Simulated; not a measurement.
# Rh2Bi2, a composed functional: a self-consistent calculation at fixed positions

Program: an electronic-structure code (development build), plane waves with its own PAW datasets. The cell matches entry 9008914 of the Crystallography Open Database, at 0.967 times its volume per atom.

## Input

Lengths are in Å, energies in eV and positions fractional. Keys for the starting density, mixing and convergence are left out.

```yaml
crystal:
  lattice:
    - [4.04797232, 0.0, 0.0]
    - [-2.02398616, 3.50564884, 0.0]
    - [0.0, 0.0, 5.5993325]
  atoms:
    - { symbol: Rh, position: [0.0, 0.0, 0.0] }
    - { symbol: Rh, position: [0.0, 0.0, 0.5] }
    - { symbol: Bi, position: [0.33333, 0.66667, 0.25] }
    - { symbol: Bi, position: [0.66666, 0.33333, 0.75] }
kpoints:
  mp_grid: { grid: [5, 5, 3], shift: [0.0, 0.0, 0.5] }
magnetization:
  spin_polarized: false
scf:
  occupations: { method: fermi_dirac }
  lower_state_search: "off"
hamiltonian:
  pseudopotentials: { kind: paw }
  xc: { exchange: rpbe, correlation: pbe }
basis:
  ecutwfc: 420
```

## Result

- Free energy: -37645.2332 eV per cell, -9411.3083 eV per atom (its zero depends on the PAW datasets)
- Energy extrapolated to zero smearing: -37645.1990 eV per cell
- Valence electrons: 64
- k-points at the start of the run: 10
- Spin: not polarised

Electrons near each atom are the smooth valence density's integral over a sphere (radii in Å: Rh 1.40, Bi 1.40). The spheres may overlap, only waves up to 11 Å⁻¹ are summed, and the values aren't ionic charges.

| Atom | Electrons |
|---|---|
| Rh 1 | 16.49 |
| Rh 2 | 16.49 |
| Bi 3 | 13.01 |
| Bi 4 | 13.01 |

Long-wave Fourier components of the smooth valence density, as its integral over the cell times exp(-iG·r), in electrons:

| h k l | d, Å | Re | Im |
|---|---|---|---|
| 0 1 0 | 3.506 | 15.0 | 0.00 |
| 1 0 0 | 3.506 | 15.0 | 0.00 |
| 1 -1 0 | 3.506 | 15.0 | 0.00 |
| 0 1 1 | 2.971 | 13.5 | 0.00 |
| 0 1 -1 | 2.971 | -13.5 | 0.00 |
| 1 0 1 | 2.971 | -13.5 | 0.00 |
| 1 0 -1 | 2.971 | 13.5 | 0.00 |
| 1 -1 1 | 2.971 | 13.5 | 0.00 |
| 1 -1 -1 | 2.971 | -13.5 | 0.00 |
| 0 0 2 | 2.800 | 5.69 | 0.00 |
| 0 1 2 | 2.188 | 20.4 | 0.00 |
| 0 1 -2 | 2.188 | 20.4 | 0.00 |
| 1 0 2 | 2.188 | 20.4 | 0.00 |
| 1 0 -2 | 2.188 | 20.4 | 0.00 |

This state isn't known to be the ground state.
